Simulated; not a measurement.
# LuBAu3, PBE: a self-consistent calculation at fixed positions

Program: an electronic-structure code (development build), plane waves with its own PAW datasets. The cell is a known structure type with other elements put in, at an estimated volume. It was generated, and needn't be a real material.

## Input

Lengths are in Å, energies in eV and positions fractional. Keys for the starting density, mixing and convergence are left out.

```yaml
crystal:
  lattice:
    - [4.275837, 0.0, 0.0]
    - [0.0, 4.275837, 0.0]
    - [0.0, 0.0, 4.275837]
  atoms:
    - { symbol: Lu, position: [0.0, 0.0, 0.0] }
    - { symbol: B, position: [0.5, 0.5, 0.5] }
    - { symbol: Au, position: [0.0, 0.5, 0.5] }
    - { symbol: Au, position: [0.5, 0.0, 0.5] }
    - { symbol: Au, position: [0.5, 0.5, 0.0] }
kpoints:
  mp_grid: { grid: [4, 4, 4], shift: [0.0, 0.0, 0.0] }
magnetization:
  spin_polarized: false
scf:
  occupations: { method: fermi_dirac, width: 0.0212 }
  lower_state_search: "off"
hamiltonian:
  pseudopotentials: { kind: paw }
  xc: pbe
basis:
  ecutwfc: 420
```

## Result

- Free energy: -54336.4535 eV per cell, -10867.2907 eV per atom (its zero depends on the PAW datasets)
- Energy extrapolated to zero smearing: -54336.4523 eV per cell
- Valence electrons: 85
- k-points at the start of the run: 10
- Spin: not polarised

Electrons near each atom are the smooth valence density's integral over a sphere (radii in Å: Lu 1.40, B 1.15, Au 1.40). The spheres may overlap, only waves up to 11 Å⁻¹ are summed, and the values aren't ionic charges.

| Atom | Electrons |
|---|---|
| Lu 1 | 22.90 |
| B 2 | 3.38 |
| Au 3 | 18.19 |
| Au 4 | 18.19 |
| Au 5 | 18.19 |

Long-wave Fourier components of the smooth valence density, as its integral over the cell times exp(-iG·r), in electrons:

| h k l | d, Å | Re | Im |
|---|---|---|---|
| 0 0 1 | 4.276 | 3.40 | 0.00 |
| 0 1 0 | 4.276 | 3.40 | 0.00 |
| 1 0 0 | 4.276 | 3.40 | 0.00 |
| 0 1 1 | 3.023 | 6.80 | 0.00 |
| 0 1 -1 | 3.023 | 6.80 | 0.00 |
| 1 0 1 | 3.023 | 6.80 | 0.00 |
| 1 0 -1 | 3.023 | 6.80 | 0.00 |
| 1 1 0 | 3.023 | 6.80 | 0.00 |
| 1 -1 0 | 3.023 | 6.80 | 0.00 |
| 1 1 1 | 2.469 | 42.7 | 0.00 |
| 1 1 -1 | 2.469 | 42.7 | 0.00 |
| 1 -1 1 | 2.469 | 42.7 | 0.00 |
| 1 -1 -1 | 2.469 | 42.7 | 0.00 |
| 0 0 2 | 2.138 | 37.5 | 0.00 |

This state isn't known to be the ground state.
